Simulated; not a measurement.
# Be4O4Cr, a composed functional: a self-consistent calculation at fixed positions

Program: an electronic-structure code (development build), plane waves with its own PAW datasets. The cell is a crystal's, with a point defect. It was generated, and needn't be a real material.

## Input

Lengths are in Å, energies in eV and positions fractional. Keys for the starting density, mixing and convergence are left out.

```yaml
crystal:
  lattice:
    - [4.37313, 2.538848, -0.002848]
    - [-1.441862, 2.511398, -0.004079]
    - [0.000999, -0.007068, 4.682404]
  atoms:
    - { symbol: Be, position: [0.148099, 0.501616, 0.002191] }
    - { symbol: Be, position: [0.657479, 0.975796, 0.002543] }
    - { symbol: Be, position: [0.322428, 0.97616, 0.502674] }
    - { symbol: Be, position: [0.817069, 0.467847, 0.517658] }
    - { symbol: O, position: [0.160968, 0.502123, 0.400427] }
    - { symbol: O, position: [0.679337, 0.025369, 0.36467] }
    - { symbol: O, position: [0.328709, 0.004115, 0.895492] }
    - { symbol: O, position: [0.833638, 0.487088, 0.890487] }
    - { symbol: Cr, position: [0.468364, 0.419145, 0.289205] }
kpoints:
  mp_grid: { grid: [4, 6, 4], shift: [0.0, 0.5, 0.0] }
magnetization:
  spin_polarized: false
scf:
  occupations: { method: fermi_dirac }
  lower_state_search: "off"
hamiltonian:
  pseudopotentials: { kind: paw }
  xc: { exchange: { slater: 0.82, rpbe: 0.18 }, correlation: lda }
basis:
  ecutwfc: 420
```

## Result

- Free energy: -5932.9297 eV per cell, -659.2144 eV per atom (its zero depends on the PAW datasets)
- Energy extrapolated to zero smearing: -5932.8768 eV per cell
- Valence electrons: 46
- k-points at the start of the run: 48
- Spin: not polarised

Electrons near each atom are the smooth valence density's integral over a sphere (radii in Å: Be 1.31, O 0.95, Cr 1.40). The spheres may overlap, only waves up to 11 Å⁻¹ are summed, and the values aren't ionic charges.

| Atom | Electrons |
|---|---|
| Be 1 | 3.28 |
| Be 2 | 3.61 |
| Be 3 | 4.19 |
| Be 4 | 3.43 |
| O 5 | 5.96 |
| O 6 | 6.06 |
| O 7 | 5.75 |
| O 8 | 5.79 |
| Cr 9 | 16.66 |

Long-wave Fourier components of the smooth valence density, as its integral over the cell times exp(-iG·r), in electrons:

| h k l | d, Å | Re | Im |
|---|---|---|---|
| 1 0 0 | 5.057 | -11.3 | -2.19 |
| 0 0 1 | 4.682 | -2.41 | -11.7 |
| 1 0 -1 | 3.438 | 3.26 | -9.18 |
| 1 0 1 | 3.434 | 0.73 | 11.0 |
| 0 1 0 | 2.896 | -8.29 | -5.64 |
| 2 0 0 | 2.528 | -0.93 | 3.48 |
| 1 1 0 | 2.518 | -0.84 | 5.42 |
| 1 -1 0 | 2.508 | -0.89 | -2.88 |
| 0 1 -1 | 2.466 | 6.52 | -5.04 |
| 0 1 1 | 2.460 | -1.62 | 7.31 |
| 0 0 2 | 2.341 | -3.57 | 17.9 |
| 2 0 -1 | 2.226 | 2.84 | 14.0 |
| 2 0 1 | 2.224 | -6.48 | 1.06 |
| 1 1 -1 | 2.221 | -14.8 | -4.27 |

This state isn't known to be the ground state.
